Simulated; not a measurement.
# OsZnBa2O6, PBE +U: a self-consistent calculation at fixed positions

Program: an electronic-structure code (development build), plane waves with its own PAW datasets. The cell is a known structure type with other elements put in, at an estimated volume. It was generated, and needn't be a real material.

## Input

Lengths are in Å, energies in eV and positions fractional. Keys for the starting density, mixing and convergence are left out.

```yaml
crystal:
  lattice:
    - [0.0, 4.00287737, 4.00287737]
    - [4.00287737, 0.0, 4.00287737]
    - [4.00287737, 4.00287737, 0.0]
  atoms:
    - { symbol: Os, position: [0.0, 0.0, 0.0], spin: 2.0 }
    - { symbol: Zn, position: [0.5, 0.5, 0.5] }
    - { symbol: Ba, position: [0.25, 0.25, 0.25] }
    - { symbol: Ba, position: [0.75, 0.75, 0.75] }
    - { symbol: O, position: [0.764809511, 0.235190489, 0.235190489] }
    - { symbol: O, position: [0.235190489, 0.764809511, 0.764809511] }
    - { symbol: O, position: [0.235190489, 0.764809511, 0.235190489] }
    - { symbol: O, position: [0.764809511, 0.235190489, 0.764809511] }
    - { symbol: O, position: [0.235190489, 0.235190489, 0.764809511] }
    - { symbol: O, position: [0.764809511, 0.764809511, 0.235190489] }
kpoints:
  mp_grid: { grid: [4, 4, 4], shift: [0.0, 0.0, 0.0] }
magnetization:
  spin_polarized: true
scf:
  occupations: { method: fermi_dirac }
hamiltonian:
  pseudopotentials: { kind: paw }
  xc: pbe
  hubbard:
    projectors: all-electron-ortho-atomic
    sites: [{ species: Os, l: d, u_eff: 1.98 }]
basis:
  ecutwfc: 420
```

## Result

- Free energy: -30009.0823 eV per cell, -3000.9082 eV per atom (its zero depends on the PAW datasets)
- Energy extrapolated to zero smearing: -30009.0190 eV per cell
- Valence electrons: 84
- k-points at the start of the run: 8
- Spin: collinear
- Total spin moment of the cell: about 2.0 μB

Electrons near each atom are the smooth valence density's integral over a sphere (radii in Å: Os 1.40, Zn 1.40, Ba 1.40, O 0.95). The spheres may overlap, only waves up to 11 Å⁻¹ are summed, and the values aren't ionic charges. The spin moments are the program's own, from other spheres that don't overlap.

| Atom | Electrons | Spin moment, μB |
|---|---|---|
| Os 1 | 16.22 | 0.84 |
| Zn 2 | 11.45 | 0.01 |
| Ba 3 | 7.41 | 0.01 |
| Ba 4 | 7.41 | 0.01 |
| O 5 | 5.76 | 0.07 |
| O 6 | 5.76 | 0.07 |
| O 7 | 5.76 | 0.07 |
| O 8 | 5.76 | 0.07 |
| O 9 | 5.76 | 0.07 |
| O 10 | 5.76 | 0.07 |

Eigenvalues of the Hubbard occupation matrices (spin up; spin down):

- Os 1 5d: 0.47 0.47 0.85 0.85 0.85; 0.44 0.44 0.44 0.45 0.45

Long-wave Fourier components of the smooth valence density, as its integral over the cell times exp(-iG·r), in electrons:

| h k l | d, Å | Re | Im |
|---|---|---|---|
| 0 0 1 | 4.622 | 5.04 | 0.00 |
| 0 1 0 | 4.622 | 5.04 | 0.00 |
| 1 0 0 | 4.622 | 5.04 | 0.00 |
| 1 1 1 | 4.622 | 5.04 | 0.00 |
| 0 1 1 | 4.003 | 20.6 | 0.00 |
| 1 0 1 | 4.003 | 20.6 | 0.00 |
| 1 1 0 | 4.003 | 20.6 | 0.00 |
| 0 1 -1 | 2.830 | 14.2 | 0.00 |
| 1 0 -1 | 2.830 | 14.2 | 0.00 |
| 1 1 2 | 2.830 | 14.2 | 0.00 |
| 1 2 1 | 2.830 | 14.2 | 0.00 |
| 1 -1 0 | 2.830 | 14.2 | 0.00 |
| 2 1 1 | 2.830 | 14.2 | 0.00 |
| 0 1 2 | 2.414 | -1.22 | 0.00 |

This state isn't known to be the ground state.
